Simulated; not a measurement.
# Ru3Zr3Si3, r2SCAN with spin-orbit coupling: a self-consistent calculation at fixed positions

Program: an electronic-structure code (development build), plane waves with its own PAW datasets. The cell is strained, with displaced atoms. It was generated, and needn't be a real material.

## Input

Lengths are in Å, energies in eV and positions fractional. Keys for the starting density, mixing and convergence are left out.

```yaml
crystal:
  lattice:
    - [3.292366, 5.621235, -0.08695]
    - [-3.383161, 5.673656, -0.11626]
    - [0.016102, -0.064451, 3.576787]
  atoms:
    - { symbol: Ru, position: [0.230075, 0.759715, 0.014902] }
    - { symbol: Ru, position: [0.742347, 0.014048, 0.020831] }
    - { symbol: Ru, position: [0.048682, 0.214901, 0.039418] }
    - { symbol: Zr, position: [0.549364, 0.427285, 0.566372] }
    - { symbol: Zr, position: [0.423109, 0.995383, 0.477352] }
    - { symbol: Zr, position: [0.035027, 0.548744, 0.483143] }
    - { symbol: Si, position: [0.006166, 0.009348, 0.474291] }
    - { symbol: Si, position: [0.329188, 0.30864, 0.991746] }
    - { symbol: Si, position: [0.643253, 0.659332, 0.014039] }
kpoints:
  mp_grid: { grid: [3, 3, 5], shift: [0.0, 0.5, 0.0] }
magnetization:
  noncollinear: true
  spin_orbit: true
scf:
  occupations: { method: fermi_dirac }
hamiltonian:
  pseudopotentials: { kind: paw_fr }
  xc: r2scan
basis:
  ecutwfc: 500
```

## Result

- Free energy: -32144.9318 eV per cell, -3571.6591 eV per atom (its zero depends on the PAW datasets)
- Energy extrapolated to zero smearing: -32144.8521 eV per cell
- Valence electrons: 96
- k-points at the start of the run: 23
- Spin: spinor wavefunctions, with every site's spin moment under 0.01 μB

Electrons near each atom are the smooth valence density's integral over a sphere (radii in Å: Ru 1.40, Zr 1.40, Si 1.40). The spheres may overlap, only waves up to 11 Å⁻¹ are summed, and the values aren't ionic charges.

| Atom | Electrons |
|---|---|
| Ru 1 | 15.63 |
| Ru 2 | 15.45 |
| Ru 3 | 15.82 |
| Zr 4 | 10.33 |
| Zr 5 | 10.42 |
| Zr 6 | 10.26 |
| Si 7 | 4.44 |
| Si 8 | 4.51 |
| Si 9 | 3.86 |

Long-wave Fourier components of the smooth valence density, as its integral over the cell times exp(-iG·r), in electrons:

| h k l | d, Å | Re | Im |
|---|---|---|---|
| 0 1 0 | 5.785 | 9.71 | -2.47 |
| 1 0 0 | 5.707 | 5.57 | -8.16 |
| 1 1 0 | 5.644 | 5.97 | 1.66 |
| 0 0 1 | 3.575 | 14.0 | -4.51 |
| 1 -1 0 | 3.337 | -9.91 | 9.60 |
| 1 2 0 | 3.300 | -11.6 | 8.15 |
| 2 1 0 | 3.256 | -16.0 | -8.42 |
| 0 1 -1 | 3.077 | 15.1 | 4.62 |
| 1 1 -1 | 3.070 | 13.8 | -2.92 |
| 1 0 -1 | 3.045 | 13.6 | 4.25 |
| 1 0 1 | 3.015 | 10.5 | -5.23 |
| 0 1 1 | 3.007 | 14.6 | -4.49 |
| 1 1 1 | 2.972 | 10.2 | 2.60 |
| 0 2 0 | 2.893 | 4.94 | -3.33 |

This state isn't known to be the ground state.
